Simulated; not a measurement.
# P2Rh2Ba, PBE: a self-consistent calculation at fixed positions

Program: an electronic-structure code (development build), plane waves with its own PAW datasets. The cell is a known structure type with other elements put in, at an estimated volume. It was generated, and needn't be a real material.

## Input

Lengths are in Å, energies in eV and positions fractional. Keys for the starting density, mixing and convergence are left out.

```yaml
crystal:
  lattice:
    - [0.0, 3.905378, 0.0]
    - [3.905378, 0.0, 0.0]
    - [1.952689, 1.952689, -6.22129]
  atoms:
    - { symbol: P, position: [0.3523, 0.3523, 0.2954] }
    - { symbol: P, position: [0.6477, 0.6477, 0.7046] }
    - { symbol: Rh, position: [0.75, 0.25, 0.5] }
    - { symbol: Rh, position: [0.25, 0.75, 0.5] }
    - { symbol: Ba, position: [0.0, 0.0, 0.0] }
kpoints:
  mp_grid: { grid: [5, 5, 3], shift: [0.0, 0.0, 0.0] }
magnetization:
  spin_polarized: false
scf:
  occupations: { method: tetrahedron }
  lower_state_search: "off"
hamiltonian:
  pseudopotentials: { kind: paw }
  xc: pbe
basis:
  ecutwfc: 420
```

## Result

- Free energy: -20271.5425 eV per cell, -4054.3085 eV per atom (its zero depends on the PAW datasets)
- Valence electrons: 54
- k-points at the start of the run: 24
- Spin: not polarised

Electrons near each atom are the smooth valence density's integral over a sphere (radii in Å: P 1.39, Rh 1.40, Ba 1.40). The spheres may overlap, only waves up to 11 Å⁻¹ are summed, and the values aren't ionic charges.

| Atom | Electrons |
|---|---|
| P 1 | 5.06 |
| P 2 | 5.06 |
| Rh 3 | 16.68 |
| Rh 4 | 16.68 |
| Ba 5 | 7.42 |

Long-wave Fourier components of the smooth valence density, as its integral over the cell times exp(-iG·r), in electrons:

| h k l | d, Å | Re | Im |
|---|---|---|---|
| 0 0 1 | 6.221 | -25.0 | 0.00 |
| 0 1 0 | 3.726 | 1.65 | 0.00 |
| 0 1 1 | 3.726 | 1.65 | 0.00 |
| 1 0 0 | 3.726 | 1.65 | 0.00 |
| 1 0 1 | 3.726 | 1.65 | 0.00 |
| 0 0 2 | 3.111 | 22.3 | 0.00 |
| 0 1 2 | 2.843 | 5.91 | 0.00 |
| 0 1 -1 | 2.843 | 5.91 | 0.00 |
| 1 0 2 | 2.843 | 5.91 | 0.00 |
| 1 0 -1 | 2.843 | 5.91 | 0.00 |
| 1 1 1 | 2.761 | -14.1 | 0.00 |
| 1 -1 0 | 2.761 | -14.1 | 0.00 |
| 1 1 0 | 2.524 | 19.9 | 0.00 |
| 1 1 2 | 2.524 | 19.9 | 0.00 |

This state isn't known to be the ground state.
